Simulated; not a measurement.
# Ta2O5, r2SCAN: a self-consistent calculation at fixed positions

Program: an electronic-structure code (development build), plane waves with its own PAW datasets. The cell is strained, with displaced atoms. It was generated, and needn't be a real material.

## Input

Lengths are in Å, energies in eV and positions fractional. Keys for the starting density, mixing and convergence are left out.

```yaml
crystal:
  lattice:
    - [2.6304585, 2.3616697, -6.99e-05]
    - [2.63035868, -2.36155872, -0.00047439]
    - [1.84126115, -0.00043981, -5.5798607]
  atoms:
    - { symbol: Ta, position: [0.21885056, 0.21533865, 0.73065704] }
    - { symbol: Ta, position: [0.77516812, 0.7833655, 0.27403274] }
    - { symbol: O, position: [0.34568905, 0.03112138, 0.06796087] }
    - { symbol: O, position: [0.96819193, 0.64893616, 0.93680122] }
    - { symbol: O, position: [0.77186766, 0.40354816, 0.67475658] }
    - { symbol: O, position: [0.59093037, 0.23856356, 0.3208094] }
    - { symbol: O, position: [0.19067114, 0.7914847, 0.50219611] }
kpoints:
  mp_grid: { grid: [5, 5, 3], shift: [0.5, 0.5, 0.0] }
magnetization:
  spin_polarized: false
scf:
  occupations: { method: fermi_dirac, width: 0.1295 }
  lower_state_search: "off"
hamiltonian:
  pseudopotentials: { kind: paw }
  xc: r2scan
basis:
  ecutwfc: 500
```

## Result

- Free energy: -22733.9230 eV per cell, -3247.7033 eV per atom (its zero depends on the PAW datasets)
- Energy extrapolated to zero smearing: -22733.9205 eV per cell
- Valence electrons: 56
- k-points at the start of the run: 38
- Spin: not polarised

Electrons near each atom are the smooth valence density's integral over a sphere (radii in Å: Ta 1.40, O 0.95). The spheres may overlap, only waves up to 11 Å⁻¹ are summed, and the values aren't ionic charges.

| Atom | Electrons |
|---|---|
| Ta 1 | 11.87 |
| Ta 2 | 11.87 |
| O 3 | 5.78 |
| O 4 | 5.77 |
| O 5 | 6.02 |
| O 6 | 6.02 |
| O 7 | 5.84 |

Long-wave Fourier components of the smooth valence density, as its integral over the cell times exp(-iG·r), in electrons:

| h k l | d, Å | Re | Im |
|---|---|---|---|
| 0 0 1 | 5.580 | -2.91 | -0.11 |
| 1 0 0 | 3.432 | 2.93 | -0.11 |
| 0 1 0 | 3.432 | 2.59 | 0.08 |
| 0 1 1 | 3.253 | 11.3 | -5.52 |
| 1 0 1 | 3.252 | 10.9 | 5.64 |
| 0 0 2 | 2.790 | -6.34 | -0.09 |
| 1 0 -1 | 2.678 | -6.54 | -8.11 |
| 0 1 -1 | 2.677 | -6.09 | 7.09 |
| 1 1 1 | 2.604 | -1.65 | -0.39 |
| 1 1 0 | 2.498 | -7.44 | 0.06 |
| 0 1 2 | 2.437 | -2.64 | 7.75 |
| 1 0 2 | 2.437 | -1.63 | -7.54 |
| 1 -1 0 | 2.362 | -1.47 | -14.7 |
| 1 1 2 | 2.243 | -3.73 | 0.23 |

This state isn't known to be the ground state.
